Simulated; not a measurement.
# CaVC2O6, a composed functional: a self-consistent calculation at fixed positions

Program: an electronic-structure code (development build), plane waves with its own PAW datasets. The cell is a known structure type with other elements put in, at an estimated volume. It was generated, and needn't be a real material.

## Input

Lengths are in Å, energies in eV and positions fractional. Keys for the starting density, mixing and convergence are left out.

```yaml
crystal:
  lattice:
    - [2.36409704, 4.09473585, 0.0]
    - [-2.36409704, 4.09473585, 0.0]
    - [0.0, -2.72982423, 5.25202237]
  atoms:
    - { symbol: Ca, position: [0.0, 0.0, 0.0] }
    - { symbol: V, position: [0.5, 0.5, 0.5] }
    - { symbol: C, position: [0.24297, 0.24297, 0.72891] }
    - { symbol: C, position: [0.75703, 0.75703, 0.27109] }
    - { symbol: O, position: [0.49179, 0.96172, 0.73221] }
    - { symbol: O, position: [0.2787, 0.49179, 0.73221] }
    - { symbol: O, position: [0.96172, 0.2787, 0.73221] }
    - { symbol: O, position: [0.50821, 0.03828, 0.26779] }
    - { symbol: O, position: [0.7213, 0.50821, 0.26779] }
    - { symbol: O, position: [0.03828, 0.7213, 0.26779] }
kpoints:
  mp_grid: { grid: [5, 5, 4], shift: [0.0, 0.0, 0.0] }
magnetization:
  spin_polarized: false
scf:
  occupations: { method: fermi_dirac }
  lower_state_search: "off"
hamiltonian:
  pseudopotentials: { kind: paw }
  xc:
    exchange: { pbe: { weight: 1.0, kappa: 1.096, mu: 0.2485 } }
    correlation: { pbe: { weight: 1.0, beta: 0.0389 } }
basis:
  ecutwfc: 420
```

## Result

- Free energy: -8708.1268 eV per cell, -870.8127 eV per atom (its zero depends on the PAW datasets)
- Energy extrapolated to zero smearing: -8707.9667 eV per cell
- Valence electrons: 67
- k-points at the start of the run: 51
- Spin: not polarised

Electrons near each atom are the smooth valence density's integral over a sphere (radii in Å: Ca 1.40, V 1.40, C 1.06, O 0.95). The spheres may overlap, only waves up to 11 Å⁻¹ are summed, and the values aren't ionic charges.

| Atom | Electrons |
|---|---|
| Ca 1 | 8.59 |
| V 2 | 12.60 |
| C 3 | 6.31 |
| C 4 | 6.31 |
| O 5 | 6.07 |
| O 6 | 6.07 |
| O 7 | 6.07 |
| O 8 | 6.07 |
| O 9 | 6.07 |
| O 10 | 6.07 |

Long-wave Fourier components of the smooth valence density, as its integral over the cell times exp(-iG·r), in electrons:

| h k l | d, Å | Re | Im |
|---|---|---|---|
| 0 0 1 | 5.252 | -7.59 | 0.00 |
| 0 1 0 | 3.963 | -4.84 | 0.00 |
| 1 1 -1 | 3.963 | -4.84 | 0.00 |
| 1 0 0 | 3.963 | -4.84 | 0.00 |
| 1 1 0 | 3.633 | 3.47 | 0.00 |
| 0 1 -1 | 3.633 | 3.47 | 0.00 |
| 1 0 -1 | 3.633 | 3.47 | 0.00 |
| 0 1 1 | 2.839 | 24.2 | 0.00 |
| 1 0 1 | 2.839 | 24.2 | 0.00 |
| 1 1 -2 | 2.839 | 24.2 | 0.00 |
| 0 0 2 | 2.626 | -14.8 | 0.00 |
| 0 1 -2 | 2.497 | 1.10 | 0.00 |
| 1 0 -2 | 2.497 | 1.10 | 0.00 |
| 1 1 1 | 2.497 | 1.10 | 0.00 |

This state isn't known to be the ground state.
